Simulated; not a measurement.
# Na4Mg2Sb2, PBE: a self-consistent calculation at fixed positions

Program: an electronic-structure code (development build), plane waves with its own PAW datasets. The cell is a known structure type with other elements put in, at an estimated volume. It was generated, and needn't be a real material.

## Input

Lengths are in Å, energies in eV and positions fractional. Keys for the starting density, mixing and convergence are left out.

```yaml
crystal:
  lattice:
    - [5.0906, 0.0, 0.0]
    - [-2.5453, 4.408593, 0.0]
    - [0.0, 0.0, 10.178982]
  atoms:
    - { symbol: Na, position: [0.3333, 0.6667, 0.5797] }
    - { symbol: Na, position: [0.6666, 0.3333, 0.0797] }
    - { symbol: Na, position: [0.3333, 0.6667, 0.9203] }
    - { symbol: Na, position: [0.6667, 0.3334, 0.4203] }
    - { symbol: Mg, position: [0.0, 0.0, 0.25] }
    - { symbol: Mg, position: [0.0, 0.0, 0.75] }
    - { symbol: Sb, position: [0.3333, 0.6667, 0.25] }
    - { symbol: Sb, position: [0.6666, 0.3333, 0.75] }
kpoints:
  mp_grid: { grid: [4, 4, 2], shift: [0.0, 0.0, 0.5] }
magnetization:
  spin_polarized: false
scf:
  occupations: { method: fermi_dirac }
  lower_state_search: "off"
hamiltonian:
  pseudopotentials: { kind: paw }
  xc: pbe
basis:
  ecutwfc: 420
```

## Result

- Free energy: -22764.4710 eV per cell, -2845.5589 eV per atom (its zero depends on the PAW datasets)
- Energy extrapolated to zero smearing: -22764.4066 eV per cell
- Valence electrons: 86
- k-points at the start of the run: 16
- Spin: not polarised

Electrons near each atom are the smooth valence density's integral over a sphere (radii in Å: Na 1.40, Mg 1.40, Sb 1.40). The spheres may overlap, only waves up to 11 Å⁻¹ are summed, and the values aren't ionic charges.

| Atom | Electrons |
|---|---|
| Na 1 | 8.24 |
| Na 2 | 8.24 |
| Na 3 | 8.24 |
| Na 4 | 8.24 |
| Mg 5 | 8.82 |
| Mg 6 | 8.82 |
| Sb 7 | 13.14 |
| Sb 8 | 13.14 |

Long-wave Fourier components of the smooth valence density, as its integral over the cell times exp(-iG·r), in electrons:

| h k l | d, Å | Re | Im |
|---|---|---|---|
| 0 0 2 | 5.090 | -24.7 | 0.00 |
| 0 1 0 | 4.409 | -10.2 | 0.00 |
| 1 0 0 | 4.409 | -10.2 | -0.01 |
| 1 -1 0 | 4.409 | -10.2 | -0.01 |
| 0 1 1 | 4.045 | 6.84 | 0.00 |
| 0 1 -1 | 4.045 | -6.84 | 0.00 |
| 1 0 1 | 4.045 | -6.84 | -0.01 |
| 1 0 -1 | 4.045 | 6.84 | 0.00 |
| 1 -1 1 | 4.045 | 6.84 | 0.00 |
| 1 -1 -1 | 4.045 | -6.84 | 0.00 |
| 0 1 2 | 3.332 | -12.5 | 0.00 |
| 0 1 -2 | 3.332 | -12.4 | 0.00 |
| 1 0 2 | 3.332 | -12.4 | 0.01 |
| 1 0 -2 | 3.332 | -12.4 | 0.00 |

This state isn't known to be the ground state.
